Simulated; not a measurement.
# SmSi2Ru2, PBE: a self-consistent calculation at fixed positions

Program: an electronic-structure code (development build), plane waves with its own PAW datasets. The cell is strained, with displaced atoms. It was generated, and needn't be a real material.

## Input

Lengths are in Å, energies in eV and positions fractional. Keys for the starting density, mixing and convergence are left out.

```yaml
crystal:
  lattice:
    - [-0.094622, 4.208124, -0.026969]
    - [4.171895, -0.094622, 0.049842]
    - [1.980919, 2.087982, -4.922264]
  atoms:
    - { symbol: Sm, position: [0.000577, 0.012279, 0.003972], spin: 5, spin_axis: [0.34741, 0.36619, -0.86326] }
    - { symbol: Si, position: [0.355672, 0.413901, 0.239617] }
    - { symbol: Si, position: [0.614005, 0.599042, 0.711932] }
    - { symbol: Ru, position: [0.722977, 0.227288, 0.502769], spin: -2, spin_axis: [0.34741, 0.36619, -0.86326] }
    - { symbol: Ru, position: [0.221835, 0.772387, 0.490235], spin: 2, spin_axis: [0.34741, 0.36619, -0.86326] }
kpoints:
  mp_grid: { grid: [5, 5, 4], shift: [0.0, 0.0, 0.5] }
magnetization:
  noncollinear: true
  spin_orbit: false
scf:
  occupations: { method: fermi_dirac }
hamiltonian:
  pseudopotentials: { kind: paw }
  xc: pbe
basis:
  ecutwfc: 420
```

## Result

- Free energy: -21277.0316 eV per cell, -4255.4063 eV per atom (its zero depends on the PAW datasets)
- Energy extrapolated to zero smearing: -21276.8834 eV per cell
- Valence electrons: 56
- k-points at the start of the run: 50
- Spin: spinor wavefunctions
- Total spin moment of the cell: about (2.0, 2.1, -4.9) μB

Electrons near each atom are the smooth valence density's integral over a sphere (radii in Å: Sm 1.40, Si 1.40, Ru 1.40). The spheres may overlap, only waves up to 11 Å⁻¹ are summed, and the values aren't ionic charges. The spin moments are the program's own, under a smooth weight round each atom that overlaps its neighbours', so an atom can show some of a neighbour's spin and they needn't add up to the total.

| Atom | Electrons | Spin moment (x, y, z), μB |
|---|---|---|
| Sm 1 | 13.75 | 1.80, 1.90, -4.47 |
| Si 2 | 3.74 | 0.00, 0.00, -0.01 |
| Si 3 | 4.04 | 0.00, 0.00, 0.00 |
| Ru 4 | 15.44 | -0.01, -0.01, 0.03 |
| Ru 5 | 15.41 | -0.01, -0.01, 0.03 |

Long-wave Fourier components of the smooth valence density, as its integral over the cell times exp(-iG·r), in electrons:

| h k l | d, Å | Re | Im |
|---|---|---|---|
| 0 0 1 | 4.932 | -14.5 | -0.95 |
| 1 0 1 | 3.885 | 7.32 | -1.15 |
| 0 1 0 | 3.872 | 10.9 | -0.71 |
| 1 0 0 | 3.851 | 8.23 | -0.28 |
| 0 1 1 | 3.808 | 6.52 | -1.34 |
| 1 -1 0 | 3.029 | -8.13 | -2.39 |
| 1 1 1 | 2.896 | -8.08 | -4.14 |
| 0 1 -1 | 2.611 | 5.34 | -0.48 |
| 1 -1 1 | 2.611 | 23.8 | 3.62 |
| 1 0 2 | 2.605 | 9.85 | 0.32 |
| 1 0 -1 | 2.575 | 8.99 | 0.19 |
| 0 1 2 | 2.553 | 9.34 | -0.59 |
| 1 -1 -1 | 2.552 | 22.9 | 3.15 |
| 1 1 0 | 2.506 | 22.8 | 2.16 |

This state isn't known to be the ground state. An open f shell has many self-consistent states, and a run often ends in a higher one.
